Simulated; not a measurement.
# As2Na6, r2SCAN: a self-consistent calculation at fixed positions

Program: an electronic-structure code (development build), plane waves with its own PAW datasets. The cell is strained, with displaced atoms. It was generated, and needn't be a real material.

## Input

Lengths are in Å, energies in eV and positions fractional. Keys for the starting density, mixing and convergence are left out.

```yaml
crystal:
  lattice:
    - [5.05627, 0.023983, 0.131512]
    - [-2.507365, 4.355555, -0.027428]
    - [0.232163, 0.07813, 8.940017]
  atoms:
    - { symbol: As, position: [0.328598, 0.662484, 0.253499] }
    - { symbol: As, position: [0.691861, 0.338681, 0.759309] }
    - { symbol: Na, position: [0.013571, 0.007445, 0.249012] }
    - { symbol: Na, position: [0.026957, 0.018493, 0.755037] }
    - { symbol: Na, position: [0.32859, 0.655877, 0.582518] }
    - { symbol: Na, position: [0.665358, 0.328719, 0.085815] }
    - { symbol: Na, position: [0.322039, 0.68934, 0.917993] }
    - { symbol: Na, position: [0.689024, 0.351001, 0.410752] }
kpoints:
  mp_grid: { grid: [4, 4, 2], shift: [0.0, 0.0, 0.5] }
magnetization:
  spin_polarized: false
scf:
  occupations: { method: cold, width: 0.2164 }
  lower_state_search: "off"
hamiltonian:
  pseudopotentials: { kind: paw }
  xc: r2scan
basis:
  ecutwfc: 500
```

## Result

- Free energy: -18665.1254 eV per cell, -2333.1407 eV per atom (its zero depends on the PAW datasets)
- Energy extrapolated to zero smearing: -18665.1254 eV per cell
- Valence electrons: 84
- k-points at the start of the run: 16
- Spin: not polarised

Electrons near each atom are the smooth valence density's integral over a sphere (radii in Å: As 1.40, Na 1.40). The spheres may overlap, only waves up to 11 Å⁻¹ are summed, and the values aren't ionic charges.

| Atom | Electrons |
|---|---|
| As 1 | 14.03 |
| As 2 | 14.02 |
| Na 3 | 8.33 |
| Na 4 | 8.33 |
| Na 5 | 8.26 |
| Na 6 | 8.28 |
| Na 7 | 8.27 |
| Na 8 | 8.26 |

Long-wave Fourier components of the smooth valence density, as the integral over the cell of the density times exp(-iG·r), in electrons:

| h k l | d, Å | Re | Im |
|---|---|---|---|
| 0 0 1 | 8.930 | 0.96 | -0.50 |
| 0 0 2 | 4.465 | -25.7 | 2.55 |
| 1 0 0 | 4.389 | -9.02 | -1.16 |
| 0 1 0 | 4.367 | -13.2 | -0.62 |
| 1 -1 0 | 4.356 | -15.2 | -0.45 |
| 1 0 1 | 4.026 | -8.38 | 1.78 |
| 1 -1 1 | 3.972 | 6.21 | -3.12 |
| 0 1 1 | 3.950 | 9.88 | -0.12 |
| 0 1 -1 | 3.897 | -5.98 | -1.36 |
| 1 -1 -1 | 3.860 | -8.64 | -0.47 |
| 1 0 -1 | 3.858 | 7.07 | -0.99 |
| 1 0 2 | 3.218 | -11.9 | 1.22 |
| 1 -1 2 | 3.176 | -7.74 | -1.66 |
| 0 1 2 | 3.149 | -9.36 | 1.69 |

This state isn't known to be the ground state.
